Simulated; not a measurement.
# Sn4Co, revPBE: a self-consistent calculation at fixed positions

Program: an electronic-structure code (development build), plane waves with its own PAW datasets. The system is an isolated atom, molecule or cluster in a periodic box.

## Input

Lengths are in Å, energies in eV and positions fractional. Keys for the starting density, mixing and convergence are left out.

```yaml
crystal:
  lattice:
    - [14.964409, 0.0, 0.0]
    - [0.0, 14.371801, 0.0]
    - [0.0, 0.0, 14.810302]
  atoms:
    - { symbol: Sn, position: [0.632666177, 0.382480494, 0.394353939] }
    - { symbol: Sn, position: [0.367333823, 0.539144267, 0.371156079] }
    - { symbol: Sn, position: [0.589747112, 0.617519506, 0.534922962] }
    - { symbol: Sn, position: [0.429540244, 0.384238333, 0.628843921] }
    - { symbol: Co, position: [0.495295713, 0.481653754, 0.489927947] }
kpoints:
  mp_grid: { grid: [1, 1, 1], shift: [0.0, 0.0, 0.0] }
magnetization:
  spin_polarized: false
scf:
  occupations: { method: fermi_dirac }
  lower_state_search: "off"
hamiltonian:
  pseudopotentials: { kind: paw }
  xc: revpbe
total_charge: -1
basis:
  ecutwfc: 420
```

## Result

- Free energy: -29246.6513 eV per cell, -5849.3303 eV per atom (its zero depends on the PAW datasets)
- Energy extrapolated to zero smearing: -29246.6098 eV per cell
- Valence electrons: 74
- k-points at the start of the run: 1
- Spin: not polarised

Electrons near each atom are the smooth valence density's integral over a sphere (radii in Å: Sn 1.40, Co 1.39). The spheres may overlap, only waves up to 11 Å⁻¹ are summed, and the values aren't ionic charges.

| Atom | Electrons |
|---|---|
| Sn 1 | 11.97 |
| Sn 2 | 12.00 |
| Sn 3 | 12.08 |
| Sn 4 | 12.02 |
| Co 5 | 16.30 |

Long-wave Fourier components of the smooth valence density, as its integral over the cell times exp(-iG·r), in electrons:

| h k l | d, Å | Re | Im |
|---|---|---|---|
| 1 0 0 | 14.964 | -59.5 | 0.93 |
| 0 0 1 | 14.810 | -60.1 | -6.54 |
| 0 1 0 | 14.372 | -60.6 | -7.74 |
| 1 0 1 | 10.527 | 50.7 | -1.64 |
| 1 0 -1 | 10.527 | 47.7 | -5.36 |
| 1 1 0 | 10.366 | 49.5 | 7.99 |
| 1 -1 0 | 10.366 | 48.7 | -4.40 |
| 0 1 1 | 10.314 | 50.7 | 11.2 |
| 0 1 -1 | 10.314 | 48.4 | -3.05 |
| 1 1 1 | 8.492 | -41.9 | -14.8 |
| 1 1 -1 | 8.492 | -39.3 | 10.0 |
| 1 -1 1 | 8.492 | -39.2 | 10.4 |
| 1 -1 -1 | 8.492 | -43.9 | -2.36 |
| 2 0 0 | 7.482 | 27.0 | -0.63 |

This state isn't known to be the ground state.
